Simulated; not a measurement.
# As2EuOs2, PBE +U: a self-consistent calculation at fixed positions

Program: an electronic-structure code (development build), plane waves with its own PAW datasets. The cell is a known structure type with other elements put in, then strained and with its atoms displaced. It was generated, and needn't be a real material.

## Input

Lengths are in Å, energies in eV and positions fractional. Keys for the starting density, mixing and convergence are left out.

```yaml
crystal:
  lattice:
    - [2.063615, 3.54587, 0.022484]
    - [-2.130088, 3.584249, 0.005921]
    - [0.027915, 0.027639, 7.090431]
  atoms:
    - { symbol: As, position: [0.359616, 0.32252, 0.263786] }
    - { symbol: As, position: [0.712491, 0.626867, 0.73531] }
    - { symbol: Eu, position: [0.902059, 0.059334, 0.980587], spin: 7.0 }
    - { symbol: Os, position: [0.324947, 0.403497, 0.619494], spin: 2.0 }
    - { symbol: Os, position: [0.741264, 0.598358, 0.368949], spin: 2.0 }
kpoints:
  mp_grid: { grid: [5, 5, 3], shift: [0.0, 0.0, 0.5] }
magnetization:
  spin_polarized: true
scf:
  occupations: { method: fermi_dirac }
  lower_state_search: "off"
hamiltonian:
  pseudopotentials: { kind: paw }
  xc: pbe
  hubbard:
    projectors: all-electron-ortho-atomic
    sites: [{ species: Eu, l: f, u_eff: 4.2 }]
basis:
  ecutwfc: 420
```

## Result

- Free energy: -41246.8424 eV per cell, -8249.3685 eV per atom (its zero depends on the PAW datasets)
- Energy extrapolated to zero smearing: -41246.7754 eV per cell
- Valence electrons: 79
- k-points at the start of the run: 38
- Spin: collinear
- Total spin moment of the cell: about 7.0 μB

Electrons near each atom are the smooth valence density's integral over a sphere (radii in Å: As 1.40, Eu 1.40, Os 1.40). The spheres may overlap, only waves up to 11 Å⁻¹ are summed, and the values aren't ionic charges. The spin moments are the program's own, from other spheres that don't overlap.

| Atom | Electrons | Spin moment, μB |
|---|---|---|
| As 1 | 14.50 | -0.01 |
| As 2 | 14.58 | -0.01 |
| Eu 3 | 14.95 | 6.73 |
| Os 4 | 14.91 | -0.04 |
| Os 5 | 14.85 | -0.01 |

Eigenvalues of the Hubbard occupation matrices (spin up; spin down):

- Eu 3 4f: 0.96 0.97 0.98 0.98 0.98 0.99 0.99; 0.00 0.00 0.00 0.00 0.00 0.00 0.00

Long-wave Fourier components of the smooth valence density, as its integral over the cell times exp(-iG·r), in electrons:

| h k l | d, Å | Re | Im |
|---|---|---|---|
| 0 0 1 | 7.090 | -7.79 | 1.10 |
| 0 1 0 | 3.644 | -19.9 | -6.11 |
| 1 0 0 | 3.585 | -5.88 | 9.91 |
| 1 1 0 | 3.564 | -6.71 | 4.95 |
| 0 0 2 | 3.545 | -11.2 | 2.56 |
| 0 1 -1 | 3.245 | 30.5 | -2.27 |
| 0 1 1 | 3.237 | 13.4 | -4.60 |
| 1 0 1 | 3.214 | 6.83 | 8.08 |
| 1 1 1 | 3.195 | 20.6 | 3.89 |
| 1 0 -1 | 3.186 | 18.4 | 2.88 |
| 1 1 -1 | 3.175 | 9.69 | -1.87 |
| 0 1 -2 | 2.545 | 22.8 | -4.28 |
| 0 1 2 | 2.537 | 12.3 | 0.48 |
| 1 0 2 | 2.535 | 1.58 | 5.90 |

This state isn't known to be the ground state.
